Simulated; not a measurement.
# Se2K3NaO8, r2SCAN: a self-consistent calculation at fixed positions

Program: an electronic-structure code (development build), plane waves with its own PAW datasets. The cell is a slab in vacuum. It was generated, and needn't be a real material.

## Input

Lengths are in Å, energies in eV and positions fractional. Keys for the starting density, mixing and convergence are left out.

```yaml
crystal:
  lattice:
    - [6.011662, 0.0, 0.0]
    - [-2.926554, -5.205874, 0.0]
    - [0.0, 0.0, 23.99729476]
  atoms:
    - { symbol: Se, position: [0.681994, 0.33574, 0.50077538] }
    - { symbol: Se, position: [0.353807, 0.681759, 0.64579341] }
    - { symbol: K, position: [0.67526, 0.321695, 0.35720115] }
    - { symbol: K, position: [0.343224, 0.679433, 0.47313084] }
    - { symbol: K, position: [0.003032, 0.003394, 0.5749606] }
    - { symbol: Na, position: [0.009803, 0.021319, 0.41584265] }
    - { symbol: O, position: [0.682087, 0.34508, 0.5713548] }
    - { symbol: O, position: [0.338397, 0.674568, 0.57980455] }
    - { symbol: O, position: [0.375617, 0.196381, 0.47778886] }
    - { symbol: O, position: [0.822246, 0.642206, 0.47976905] }
    - { symbol: O, position: [0.819792, 0.16372, 0.48211533] }
    - { symbol: O, position: [0.172872, 0.379459, 0.35494701] }
    - { symbol: O, position: [0.628327, 0.822713, 0.3557302] }
    - { symbol: O, position: [0.19001, 0.809931, 0.35420659] }
kpoints:
  mp_grid: { grid: [4, 4, 1], shift: [0.0, 0.0, 0.0] }
magnetization:
  spin_polarized: false
scf:
  occupations: { method: fermi_dirac }
  lower_state_search: "off"
hamiltonian:
  pseudopotentials: { kind: paw }
  xc: r2scan
efield:
  axis: 3
  dipole_correction: true
basis:
  ecutwfc: 500
```

## Result

- Free energy: -21606.8090 eV per cell, -1543.3435 eV per atom (its zero depends on the PAW datasets)
- Energy extrapolated to zero smearing: -21606.4964 eV per cell
- Valence electrons: 116
- k-points at the start of the run: 10
- Spin: not polarised

Electrons near each atom are the smooth valence density's integral over a sphere (radii in Å: Se 1.40, K 1.40, Na 1.40, O 0.95). The spheres may overlap, only waves up to 11 Å⁻¹ are summed, and the values aren't ionic charges.

| Atom | Electrons |
|---|---|
| Se 1 | 17.75 |
| Se 2 | 15.77 |
| K 3 | 7.79 |
| K 4 | 7.82 |
| K 5 | 7.79 |
| Na 6 | 8.31 |
| O 7 | 5.70 |
| O 8 | 5.78 |
| O 9 | 5.73 |
| O 10 | 5.75 |
| O 11 | 5.77 |
| O 12 | 5.20 |
| O 13 | 5.20 |
| O 14 | 5.18 |

Long-wave Fourier components of the smooth valence density, as its integral over the cell times exp(-iG·r), in electrons:

| h k l | d, Å | Re | Im |
|---|---|---|---|
| 0 0 1 | 23.997 | -94.9 | -7.30 |
| 0 0 2 | 11.999 | 46.6 | 8.76 |
| 0 0 3 | 7.999 | -3.87 | -3.76 |
| 0 0 4 | 5.999 | -9.16 | -2.49 |
| 1 0 0 | 5.240 | -9.78 | 1.62 |
| 0 1 0 | 5.206 | -7.92 | 0.68 |
| 1 -1 0 | 5.172 | -11.9 | 3.32 |
| 1 0 1 | 5.120 | 14.8 | -13.4 |
| 1 0 -1 | 5.120 | -1.27 | 1.22 |
| 0 1 1 | 5.088 | -4.24 | -1.19 |
| 0 1 -1 | 5.088 | 15.9 | 9.75 |
| 1 -1 1 | 5.056 | 0.44 | -2.29 |
| 1 -1 -1 | 5.056 | 16.7 | 6.51 |
| 1 0 2 | 4.802 | -10.1 | 25.5 |

This state isn't known to be the ground state.
